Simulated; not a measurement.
# O4Pd2, r2SCAN: a self-consistent calculation at fixed positions

Program: an electronic-structure code (development build), plane waves with its own PAW datasets. The cell is a known structure type with other elements put in, at an estimated volume. It was generated, and needn't be a real material.

## Input

Lengths are in Å, energies in eV and positions fractional. Keys for the starting density, mixing and convergence are left out.

```yaml
crystal:
  lattice:
    - [4.514558, 0.0, 0.0]
    - [0.0, 4.514558, 0.0]
    - [0.0, 0.0, 3.107593]
  atoms:
    - { symbol: O, position: [0.307, 0.307, 0.0] }
    - { symbol: O, position: [0.193, 0.807, 0.5] }
    - { symbol: O, position: [0.693, 0.693, 0.0] }
    - { symbol: O, position: [0.807, 0.193, 0.5] }
    - { symbol: Pd, position: [0.0, 0.0, 0.0] }
    - { symbol: Pd, position: [0.5, 0.5, 0.5] }
kpoints:
  mp_grid: { grid: [4, 4, 6], shift: [0.0, 0.0, 0.5] }
magnetization:
  spin_polarized: false
scf:
  occupations: { method: fermi_dirac }
  lower_state_search: "off"
hamiltonian:
  pseudopotentials: { kind: paw }
  xc: r2scan
basis:
  ecutwfc: 500
```

## Result

- Free energy: -16237.8996 eV per cell, -2706.3166 eV per atom (its zero depends on the PAW datasets)
- Energy extrapolated to zero smearing: -16237.8486 eV per cell
- Valence electrons: 60
- k-points at the start of the run: 18
- Spin: not polarised

Electrons near each atom are the smooth valence density's integral over a sphere (radii in Å: O 0.95, Pd 1.40). The spheres may overlap, only waves up to 11 Å⁻¹ are summed, and the values aren't ionic charges.

| Atom | Electrons |
|---|---|
| O 1 | 5.70 |
| O 2 | 5.70 |
| O 3 | 5.70 |
| O 4 | 5.70 |
| Pd 5 | 17.97 |
| Pd 6 | 17.97 |

Long-wave Fourier components of the smooth valence density, as its integral over the cell times exp(-iG·r), in electrons:

| h k l | d, Å | Re | Im |
|---|---|---|---|
| 1 1 0 | 3.192 | 25.9 | 0.00 |
| 1 -1 0 | 3.192 | 25.9 | 0.00 |
| 0 1 1 | 2.560 | 14.4 | 0.00 |
| 0 1 -1 | 2.560 | 14.4 | 0.00 |
| 1 0 1 | 2.560 | 14.4 | 0.00 |
| 1 0 -1 | 2.560 | 14.4 | 0.00 |
| 0 2 0 | 2.257 | 7.00 | 0.00 |
| 2 0 0 | 2.257 | 7.00 | 0.00 |
| 1 1 1 | 2.227 | -12.0 | 0.00 |
| 1 1 -1 | 2.227 | -12.0 | 0.00 |
| 1 -1 1 | 2.227 | 12.0 | 0.00 |
| 1 -1 -1 | 2.227 | 12.0 | 0.00 |
| 1 2 0 | 2.019 | 7.50 | 0.00 |
| 1 -2 0 | 2.019 | -7.50 | 0.00 |

This state isn't known to be the ground state.
